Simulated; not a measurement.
# Zn7S8, PBE: a self-consistent calculation at fixed positions

Program: an electronic-structure code (development build), plane waves with its own PAW datasets. The cell is a crystal's, with a point defect. It was generated, and needn't be a real material.

## Input

Lengths are in Å, energies in eV and positions fractional. Keys for the starting density, mixing and convergence are left out.

```yaml
crystal:
  lattice:
    - [0.0, 5.44278186, 5.44278186]
    - [5.44278186, 0.0, 5.44278186]
    - [5.44278186, 5.44278186, 0.0]
  atoms:
    - { symbol: Zn, position: [0.0, 0.0, 0.5] }
    - { symbol: Zn, position: [0.0, 0.5, 0.0] }
    - { symbol: Zn, position: [0.0, 0.5, 0.5] }
    - { symbol: Zn, position: [0.5, 0.0, 0.0] }
    - { symbol: Zn, position: [0.5, 0.0, 0.5] }
    - { symbol: Zn, position: [0.5, 0.5, 0.0] }
    - { symbol: Zn, position: [0.5, 0.5, 0.5] }
    - { symbol: S, position: [0.124059349, 0.124059349, 0.124059349], spin: 0.5 }
    - { symbol: S, position: [0.124059349, 0.124059349, 0.627821953], spin: 0.5 }
    - { symbol: S, position: [0.124059349, 0.627821953, 0.124059349], spin: 0.5 }
    - { symbol: S, position: [0.125, 0.625, 0.625] }
    - { symbol: S, position: [0.627821953, 0.124059349, 0.124059349], spin: 0.5 }
    - { symbol: S, position: [0.625, 0.125, 0.625] }
    - { symbol: S, position: [0.625, 0.625, 0.125] }
    - { symbol: S, position: [0.625, 0.625, 0.625] }
kpoints:
  mp_grid: { grid: [3, 3, 3], shift: [0.0, 0.0, 0.0] }
magnetization:
  spin_polarized: true
scf:
  occupations: { method: fermi_dirac }
hamiltonian:
  pseudopotentials: { kind: paw }
  xc: pbe
basis:
  ecutwfc: 420
```

## Result

- Free energy: -30458.9194 eV per cell, -2030.5946 eV per atom (its zero depends on the PAW datasets)
- Energy extrapolated to zero smearing: -30458.8099 eV per cell
- Valence electrons: 132
- k-points at the start of the run: 4
- Spin: collinear
- Total spin moment of the cell: about 0.1 μB

Electrons near each atom are the smooth valence density's integral over a sphere (radii in Å: Zn 1.40, S 1.32). The spheres may overlap, only waves up to 11 Å⁻¹ are summed, and the values aren't ionic charges. The spin moments are the program's own, from other spheres that don't overlap.

| Atom | Electrons | Spin moment, μB |
|---|---|---|
| Zn 1 | 11.37 | 0.00 |
| Zn 2 | 11.37 | 0.00 |
| Zn 3 | 11.37 | 0.00 |
| Zn 4 | 11.37 | 0.00 |
| Zn 5 | 11.37 | 0.00 |
| Zn 6 | 11.37 | 0.00 |
| Zn 7 | 11.37 | 0.00 |
| S 8 | 5.25 | 0.02 |
| S 9 | 5.25 | 0.02 |
| S 10 | 5.25 | 0.02 |
| S 11 | 5.42 | 0.00 |
| S 12 | 5.25 | 0.02 |
| S 13 | 5.42 | 0.00 |
| S 14 | 5.42 | 0.00 |
| S 15 | 5.42 | 0.00 |

Long-wave Fourier components of the smooth valence density, as its integral over the cell times exp(-iG·r), in electrons:

| h k l | d, Å | Re | Im |
|---|---|---|---|
| 0 0 1 | 6.285 | -10.6 | 0.08 |
| 0 1 0 | 6.285 | -10.6 | 0.08 |
| 1 0 0 | 6.285 | -10.6 | 0.08 |
| 1 1 1 | 6.285 | -10.6 | -0.08 |
| 0 1 1 | 5.443 | -10.2 | 0.00 |
| 1 0 1 | 5.443 | -10.2 | 0.00 |
| 1 1 0 | 5.443 | -10.2 | 0.00 |
| 0 1 -1 | 3.849 | -9.33 | 0.00 |
| 1 0 -1 | 3.849 | -9.33 | 0.00 |
| 1 1 2 | 3.849 | -9.33 | 0.00 |
| 1 2 1 | 3.849 | -9.33 | 0.00 |
| 1 -1 0 | 3.849 | -9.33 | 0.00 |
| 2 1 1 | 3.849 | -9.33 | 0.00 |
| 0 1 2 | 3.282 | -8.69 | 0.06 |

This state isn't known to be the ground state.
